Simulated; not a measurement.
# GeCu2Se4Cd, a composed functional +U: a self-consistent calculation at fixed positions

Program: an electronic-structure code (development build), plane waves with its own PAW datasets. The cell is strained, with displaced atoms. It was generated, and needn't be a real material.

## Input

Lengths are in Å, energies in eV and positions fractional. Keys for the starting density, mixing and convergence are left out.

```yaml
crystal:
  lattice:
    - [0.050499, 5.789942, 0.060035]
    - [5.664693, 0.050499, 0.086394]
    - [2.774533, 2.8625, -5.430254]
  atoms:
    - { symbol: Ge, position: [0.488979, 0.498966, 0.002269] }
    - { symbol: Cu, position: [0.229607, 0.750024, 0.493791] }
    - { symbol: Cu, position: [0.760618, 0.218762, 0.503673] }
    - { symbol: Se, position: [0.429084, 0.417205, 0.727006] }
    - { symbol: Se, position: [0.591492, 0.162713, 0.252297] }
    - { symbol: Se, position: [0.866447, 0.859941, 0.744395] }
    - { symbol: Se, position: [0.159465, 0.6268, 0.258797] }
    - { symbol: Cd, position: [0.988271, 0.011766, 0.993162] }
kpoints:
  mp_grid: { grid: [4, 4, 3], shift: [0.5, 0.5, 0.0] }
magnetization:
  spin_polarized: false
scf:
  occupations: { method: fermi_dirac, width: 0.0564 }
  lower_state_search: "off"
hamiltonian:
  pseudopotentials: { kind: paw }
  xc: { exchange: pbe, correlation: pbe }
  hubbard:
    projectors: all-electron-ortho-atomic
    sites: [{ species: Cu, l: d, u_eff: 3.34 }]
basis:
  ecutwfc: 420
```

## Result

- Free energy: -47677.3249 eV per cell, -5959.6656 eV per atom (its zero depends on the PAW datasets)
- Energy extrapolated to zero smearing: -47677.3249 eV per cell
- Valence electrons: 136
- k-points at the start of the run: 24
- Spin: not polarised

Electrons near each atom are the smooth valence density's integral over a sphere (radii in Å: Ge 1.40, Cu 1.40, Se 1.40, Cd 1.40). The spheres may overlap, only waves up to 11 Å⁻¹ are summed, and the values aren't ionic charges.

| Atom | Electrons |
|---|---|
| Ge 1 | 13.32 |
| Cu 2 | 18.82 |
| Cu 3 | 18.60 |
| Se 4 | 15.19 |
| Se 5 | 15.23 |
| Se 6 | 15.24 |
| Se 7 | 15.30 |
| Cd 8 | 18.75 |

Eigenvalues of the Hubbard occupation matrices (for one spin):

- Cu 2 3d: 0.97 0.98 0.99 0.99 0.99
- Cu 3 3d: 0.98 0.98 0.99 0.99 0.99

Long-wave Fourier components of the smooth valence density, as its integral over the cell times exp(-iG·r), in electrons:

| h k l | d, Å | Re | Im |
|---|---|---|---|
| 0 0 1 | 5.501 | -8.68 | 0.18 |
| 1 0 0 | 5.166 | 1.11 | 0.74 |
| 0 1 0 | 5.097 | 2.84 | 0.86 |
| 1 0 1 | 5.080 | -6.59 | 3.23 |
| 0 1 1 | 4.974 | -1.04 | -1.05 |
| 1 1 1 | 4.083 | -4.52 | -3.82 |
| 1 -1 0 | 4.013 | -3.90 | 0.77 |
| 1 1 0 | 3.337 | 62.5 | 48.6 |
| 1 -1 1 | 3.253 | 50.6 | 45.7 |
| 1 -1 -1 | 3.231 | 53.6 | -44.0 |
| 1 1 2 | 3.223 | 48.2 | -38.0 |
| 1 0 -1 | 3.127 | 9.95 | -0.47 |
| 0 1 -1 | 3.121 | 6.29 | -1.47 |
| 1 0 2 | 3.070 | 14.2 | 4.33 |

This state isn't known to be the ground state.
